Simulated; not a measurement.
# K2CsAlF6, PBE: a self-consistent calculation at fixed positions

Program: an electronic-structure code (development build), plane waves with its own PAW datasets. The cell is a known structure type with other elements put in, at an estimated volume. It was generated, and needn't be a real material.

## Input

Lengths are in Å, energies in eV and positions fractional. Keys for the starting density, mixing and convergence are left out.

```yaml
crystal:
  lattice:
    - [0.0, 4.275793, 4.275793]
    - [4.275793, 0.0, 4.275793]
    - [4.275793, 4.275793, 0.0]
  atoms:
    - { symbol: K, position: [0.25, 0.25, 0.25] }
    - { symbol: K, position: [0.75, 0.75, 0.75] }
    - { symbol: Cs, position: [0.5, 0.5, 0.5] }
    - { symbol: Al, position: [0.0, 0.0, 0.0] }
    - { symbol: F, position: [0.7775, 0.2225, 0.2225] }
    - { symbol: F, position: [0.2225, 0.7775, 0.2225] }
    - { symbol: F, position: [0.2225, 0.7775, 0.7775] }
    - { symbol: F, position: [0.7775, 0.2225, 0.7775] }
    - { symbol: F, position: [0.2225, 0.2225, 0.7775] }
    - { symbol: F, position: [0.7775, 0.7775, 0.2225] }
kpoints:
  mp_grid: { grid: [4, 4, 4], shift: [0.0, 0.0, 0.0] }
magnetization:
  spin_polarized: false
scf:
  occupations: { method: methfessel_paxton, width: 0.042 }
  lower_state_search: "off"
hamiltonian:
  pseudopotentials: { kind: paw }
  xc: pbe
basis:
  ecutwfc: 420
```

## Result

- Free energy: -14145.1355 eV per cell, -1414.5135 eV per atom (its zero depends on the PAW datasets)
- Energy extrapolated to zero smearing: -14145.1355 eV per cell
- Valence electrons: 72
- k-points at the start of the run: 8
- Spin: not polarised

Electrons near each atom are the smooth valence density's integral over a sphere (radii in Å: K 1.40, Cs 1.40, Al 1.40, F 0.96). The spheres may overlap, only waves up to 11 Å⁻¹ are summed, and the values aren't ionic charges.

| Atom | Electrons |
|---|---|
| K 1 | 7.80 |
| K 2 | 7.80 |
| Cs 3 | 7.02 |
| Al 4 | 3.47 |
| F 5 | 6.76 |
| F 6 | 6.76 |
| F 7 | 6.76 |
| F 8 | 6.76 |
| F 9 | 6.76 |
| F 10 | 6.76 |

Long-wave Fourier components of the smooth valence density, as its integral over the cell times exp(-iG·r), in electrons:

| h k l | d, Å | Re | Im |
|---|---|---|---|
| 0 0 1 | 4.937 | 2.20 | 0.00 |
| 0 1 0 | 4.937 | 2.20 | 0.00 |
| 1 0 0 | 4.937 | 2.20 | 0.00 |
| 1 1 1 | 4.937 | 2.20 | 0.00 |
| 0 1 1 | 4.276 | 6.81 | 0.00 |
| 1 0 1 | 4.276 | 6.81 | 0.00 |
| 1 1 0 | 4.276 | 6.81 | 0.00 |
| 0 1 -1 | 3.023 | 3.89 | 0.00 |
| 1 0 -1 | 3.023 | 3.89 | 0.00 |
| 1 1 2 | 3.023 | 3.89 | 0.00 |
| 1 2 1 | 3.023 | 3.89 | 0.00 |
| 1 -1 0 | 3.023 | 3.89 | 0.00 |
| 2 1 1 | 3.023 | 3.89 | 0.00 |
| 0 1 2 | 2.578 | -3.49 | 0.00 |

This state isn't known to be the ground state.
